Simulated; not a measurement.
# Ni2O4H4, PBE: a self-consistent calculation at fixed positions

Program: an electronic-structure code (development build), plane waves with its own PAW datasets. The cell is a slab in vacuum. It was generated, and needn't be a real material.

## Input

Lengths are in Å, energies in eV and positions fractional. Keys for the starting density, mixing and convergence are left out.

```yaml
crystal:
  lattice:
    - [3.168993, 0.0, 0.0]
    - [1.561922, -2.731075, 0.0]
    - [0.0, 0.0, 21.910993]
  atoms:
    - { symbol: Ni, position: [0.986968, 0.960805, 0.02802] }
    - { symbol: Ni, position: [0.997892, 0.007724, 0.237291] }
    - { symbol: O, position: [0.386685, 0.324316, 0.06106] }
    - { symbol: O, position: [0.275778, 0.304934, 0.284186] }
    - { symbol: O, position: [0.654952, 0.669694, 0.186277] }
    - { symbol: O, position: [0.666359, 0.648928, 0.404752] }
    - { symbol: H, position: [0.322671, 0.327273, 0.11925] }
    - { symbol: H, position: [0.372936, 0.306699, 0.328733] }
    - { symbol: H, position: [0.639029, 0.643111, 0.140326] }
    - { symbol: H, position: [0.638268, 0.681559, 0.354993] }
kpoints:
  mp_grid: { grid: [6, 7, 1], shift: [0.0, 0.5, 0.0] }
magnetization:
  spin_polarized: false
scf:
  occupations: { method: fermi_dirac }
  lower_state_search: "off"
hamiltonian:
  pseudopotentials: { kind: paw }
  xc: pbe
basis:
  ecutwfc: 420
```

## Result

- Free energy: -14004.4146 eV per cell, -1400.4415 eV per atom (its zero depends on the PAW datasets)
- Energy extrapolated to zero smearing: -14004.2390 eV per cell
- Valence electrons: 64
- k-points at the start of the run: 22
- Spin: not polarised

Electrons near each atom are the smooth valence density's integral over a sphere (radii in Å: Ni 1.38, O 0.95, H 0.66). The spheres may overlap, only waves up to 11 Å⁻¹ are summed, and the values aren't ionic charges.

| Atom | Electrons |
|---|---|
| Ni 1 | 17.81 |
| Ni 2 | 17.63 |
| O 3 | 5.66 |
| O 4 | 5.76 |
| O 5 | 5.74 |
| O 6 | 5.37 |
| H 7 | 0.55 |
| H 8 | 0.90 |
| H 9 | 0.95 |
| H 10 | 0.81 |

Long-wave Fourier components of the smooth valence density, as its integral over the cell times exp(-iG·r), in electrons:

| h k l | d, Å | Re | Im |
|---|---|---|---|
| 0 0 1 | 21.911 | 20.9 | -40.9 |
| 0 0 2 | 10.956 | -4.68 | -9.37 |
| 0 0 3 | 7.304 | 12.6 | 2.34 |
| 0 0 4 | 5.478 | 25.0 | -6.68 |
| 0 0 5 | 4.382 | 18.3 | -30.0 |
| 0 0 6 | 3.652 | -9.96 | -23.1 |
| 0 0 7 | 3.130 | -1.42 | -3.54 |
| 1 0 0 | 2.751 | 16.6 | 1.37 |
| 0 0 8 | 2.739 | 4.50 | -13.4 |
| 1 1 0 | 2.731 | 16.2 | 2.23 |
| 0 1 0 | 2.731 | 16.9 | 1.81 |
| 1 0 1 | 2.729 | 12.2 | -11.3 |
| 1 0 -1 | 2.729 | 11.3 | 6.90 |
| 1 1 1 | 2.710 | 11.6 | 1.12 |

This state isn't known to be the ground state.
